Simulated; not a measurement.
# NiP, PBE +U: a self-consistent calculation at fixed positions

Program: an electronic-structure code (development build), plane waves with its own PAW datasets. The cell is a known structure type with other elements put in, at an estimated volume. It was generated, and needn't be a real material.

## Input

Lengths are in Å, energies in eV and positions fractional. Keys for the starting density, mixing and convergence are left out.

```yaml
crystal:
  lattice:
    - [0.0, 2.58804413, 2.58804413]
    - [2.58804413, 0.0, 2.58804413]
    - [2.58804413, 2.58804413, 0.0]
  atoms:
    - { symbol: Ni, position: [0.0, 0.0, 0.0], spin: 3.0 }
    - { symbol: P, position: [0.25, 0.25, 0.25] }
kpoints:
  mp_grid: { grid: [6, 6, 6], shift: [0.0, 0.0, 0.0] }
magnetization:
  spin_polarized: true
scf:
  occupations: { method: fermi_dirac }
hamiltonian:
  pseudopotentials: { kind: paw }
  xc: pbe
  hubbard:
    projectors: all-electron-ortho-atomic
    sites: [{ species: Ni, l: d, u_eff: 2.49 }]
basis:
  ecutwfc: 420
```

## Result

- Free energy: -6594.3635 eV per cell, -3297.1818 eV per atom (its zero depends on the PAW datasets)
- Energy extrapolated to zero smearing: -6594.3419 eV per cell
- Valence electrons: 23
- k-points at the start of the run: 16
- Spin: collinear, with every site's spin moment under 0.01 μB

Electrons near each atom are the smooth valence density's integral over a sphere (radii in Å: Ni 1.38, P 1.39). The spheres may overlap, only waves up to 11 Å⁻¹ are summed, and the values aren't ionic charges.

| Atom | Electrons |
|---|---|
| Ni 1 | 17.88 |
| P 2 | 4.67 |

Eigenvalues of the Hubbard occupation matrices (spin up; spin down):

- Ni 1 3d: 0.85 0.85 0.85 0.94 0.94; 0.85 0.85 0.85 0.94 0.94

Long-wave Fourier components of the smooth valence density, as its integral over the cell times exp(-iG·r), in electrons:

| h k l | d, Å | Re | Im |
|---|---|---|---|
| 0 0 1 | 2.988 | 13.6 | -1.68 |
| 0 1 0 | 2.988 | 13.6 | -1.68 |
| 1 0 0 | 2.988 | 13.6 | -1.68 |
| 1 1 1 | 2.988 | 13.6 | 1.68 |
| 0 1 1 | 2.588 | 11.4 | 0.00 |
| 1 0 1 | 2.588 | 11.4 | 0.00 |
| 1 1 0 | 2.588 | 11.4 | 0.00 |
| 0 1 -1 | 1.830 | 9.80 | 0.00 |
| 1 0 -1 | 1.830 | 9.80 | 0.00 |
| 1 1 2 | 1.830 | 9.80 | 0.00 |
| 1 2 1 | 1.830 | 9.80 | 0.00 |
| 1 -1 0 | 1.830 | 9.80 | 0.00 |
| 2 1 1 | 1.830 | 9.80 | 0.00 |
| 0 1 2 | 1.561 | 8.17 | -0.17 |

This state isn't known to be the ground state.
